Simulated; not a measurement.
# Na4I4, r2SCAN: a self-consistent calculation at fixed positions

Program: an electronic-structure code (development build), plane waves with its own PAW datasets. The cell is strained, with displaced atoms. It was generated, and needn't be a real material.

## Input

Lengths are in Å, energies in eV and positions fractional. Keys for the starting density, mixing and convergence are left out.

```yaml
crystal:
  lattice:
    - [7.309743, -0.030559, -0.017651]
    - [-0.030554, 7.323375, 0.010079]
    - [-0.019127, 0.008519, 7.530515]
  atoms:
    - { symbol: Na, position: [0.230742, 0.192227, 0.254558] }
    - { symbol: Na, position: [0.699995, 0.730287, 0.268092] }
    - { symbol: Na, position: [0.262593, 0.7144, 0.808188] }
    - { symbol: Na, position: [0.783367, 0.254015, 0.680226] }
    - { symbol: I, position: [0.46628, 0.466598, 0.020098] }
    - { symbol: I, position: [0.473501, 0.023524, 0.509942] }
    - { symbol: I, position: [0.970706, 0.507396, 0.462433] }
    - { symbol: I, position: [0.015008, 0.036995, 0.023591] }
kpoints:
  mp_grid: { grid: [3, 3, 3], shift: [0.5, 0.5, 0.0] }
magnetization:
  spin_polarized: false
scf:
  occupations: { method: methfessel_paxton, width: 0.0554 }
  lower_state_search: "off"
hamiltonian:
  pseudopotentials: { kind: paw }
  xc: r2scan
basis:
  ecutwfc: 500
```

## Result

- Free energy: -36076.7135 eV per cell, -4509.5892 eV per atom (its zero depends on the PAW datasets)
- Energy extrapolated to zero smearing: -36076.7135 eV per cell
- Valence electrons: 104
- k-points at the start of the run: 14
- Spin: not polarised

Electrons near each atom are the smooth valence density's integral over a sphere (radii in Å: Na 1.40, I 1.40). The spheres may overlap, only waves up to 11 Å⁻¹ are summed, and the values aren't ionic charges.

| Atom | Electrons |
|---|---|
| Na 1 | 8.33 |
| Na 2 | 8.15 |
| Na 3 | 8.15 |
| Na 4 | 8.18 |
| I 5 | 15.14 |
| I 6 | 15.14 |
| I 7 | 15.15 |
| I 8 | 15.15 |

Long-wave Fourier components of the smooth valence density, as its integral over the cell times exp(-iG·r), in electrons:

| h k l | d, Å | Re | Im |
|---|---|---|---|
| 0 0 1 | 7.530 | -1.51 | -8.29 |
| 0 1 0 | 7.323 | -0.36 | -8.17 |
| 1 0 0 | 7.309 | -0.24 | -4.98 |
| 1 0 -1 | 5.258 | -0.17 | -8.97 |
| 0 1 1 | 5.256 | -1.06 | 0.92 |
| 0 1 -1 | 5.244 | -0.60 | 0.28 |
| 1 0 1 | 5.232 | 0.11 | -13.3 |
| 1 -1 0 | 5.195 | 1.09 | -2.33 |
| 1 1 0 | 5.152 | -0.53 | -8.56 |
| 1 -1 -1 | 4.287 | 53.8 | 37.8 |
| 1 -1 1 | 4.266 | 45.9 | -20.0 |
| 1 1 -1 | 4.255 | 56.2 | -20.7 |
| 1 1 1 | 4.249 | 43.4 | 30.0 |
| 0 0 2 | 3.765 | 21.8 | -1.26 |

This state isn't known to be the ground state.
